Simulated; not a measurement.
# Rb2Se2Au2, a composed functional: a self-consistent calculation at fixed positions

Program: an electronic-structure code (development build), plane waves with its own PAW datasets. The cell is a known structure type with other elements put in, at an estimated volume. It was generated, and needn't be a real material.

## Input

Lengths are in Å, energies in eV and positions fractional. Keys for the starting density, mixing and convergence are left out.

```yaml
crystal:
  lattice:
    - [4.623638, 0.0, 0.0]
    - [-2.311819, 4.004189, 0.0]
    - [0.0, 0.0, 10.248737]
  atoms:
    - { symbol: Rb, position: [0.0, 0.0, 0.0] }
    - { symbol: Rb, position: [0.0, 0.0, 0.5] }
    - { symbol: Se, position: [0.3333, 0.6667, 0.75] }
    - { symbol: Se, position: [0.6666, 0.3333, 0.25] }
    - { symbol: Au, position: [0.3333, 0.6667, 0.25] }
    - { symbol: Au, position: [0.6666, 0.3333, 0.75] }
kpoints:
  mp_grid: { grid: [5, 5, 2], shift: [0.0, 0.0, 0.0] }
magnetization:
  spin_polarized: false
scf:
  occupations: { method: fermi_dirac }
  lower_state_search: "off"
hamiltonian:
  pseudopotentials: { kind: paw }
  xc: { exchange: r2scan, correlation: pbe }
basis:
  ecutwfc: 500
```

## Result

- Free energy: -43838.1910 eV per cell, -7306.3652 eV per atom (its zero depends on the PAW datasets)
- Energy extrapolated to zero smearing: -43838.1776 eV per cell
- Valence electrons: 88
- k-points at the start of the run: 18
- Spin: not polarised

Electrons near each atom are the smooth valence density's integral over a sphere (radii in Å: Rb 1.40, Se 1.40, Au 1.40). The spheres may overlap, only waves up to 11 Å⁻¹ are summed, and the values aren't ionic charges.

| Atom | Electrons |
|---|---|
| Rb 1 | 7.49 |
| Rb 2 | 7.49 |
| Se 3 | 14.99 |
| Se 4 | 14.99 |
| Au 5 | 17.81 |
| Au 6 | 17.81 |

Long-wave Fourier components of the smooth valence density, as the integral over the cell of the density times exp(-iG·r), in electrons:

| h k l | d, Å | Re | Im |
|---|---|---|---|
| 0 0 2 | 5.124 | -46.6 | 0.00 |
| 0 1 0 | 4.004 | -15.9 | 0.00 |
| 1 0 0 | 4.004 | -15.9 | -0.01 |
| 1 -1 0 | 4.004 | -15.9 | -0.01 |
| 0 1 1 | 3.730 | 2.49 | 0.00 |
| 0 1 -1 | 3.730 | -2.49 | 0.00 |
| 1 0 1 | 3.730 | -2.49 | 0.00 |
| 1 0 -1 | 3.730 | 2.49 | 0.00 |
| 1 -1 1 | 3.730 | 2.49 | 0.00 |
| 1 -1 -1 | 3.730 | -2.49 | 0.00 |
| 0 1 2 | 3.155 | 32.3 | 0.00 |
| 0 1 -2 | 3.155 | 32.3 | 0.00 |
| 1 0 2 | 3.155 | 32.4 | 0.01 |
| 1 0 -2 | 3.155 | 32.4 | 0.01 |

This state isn't known to be the ground state.
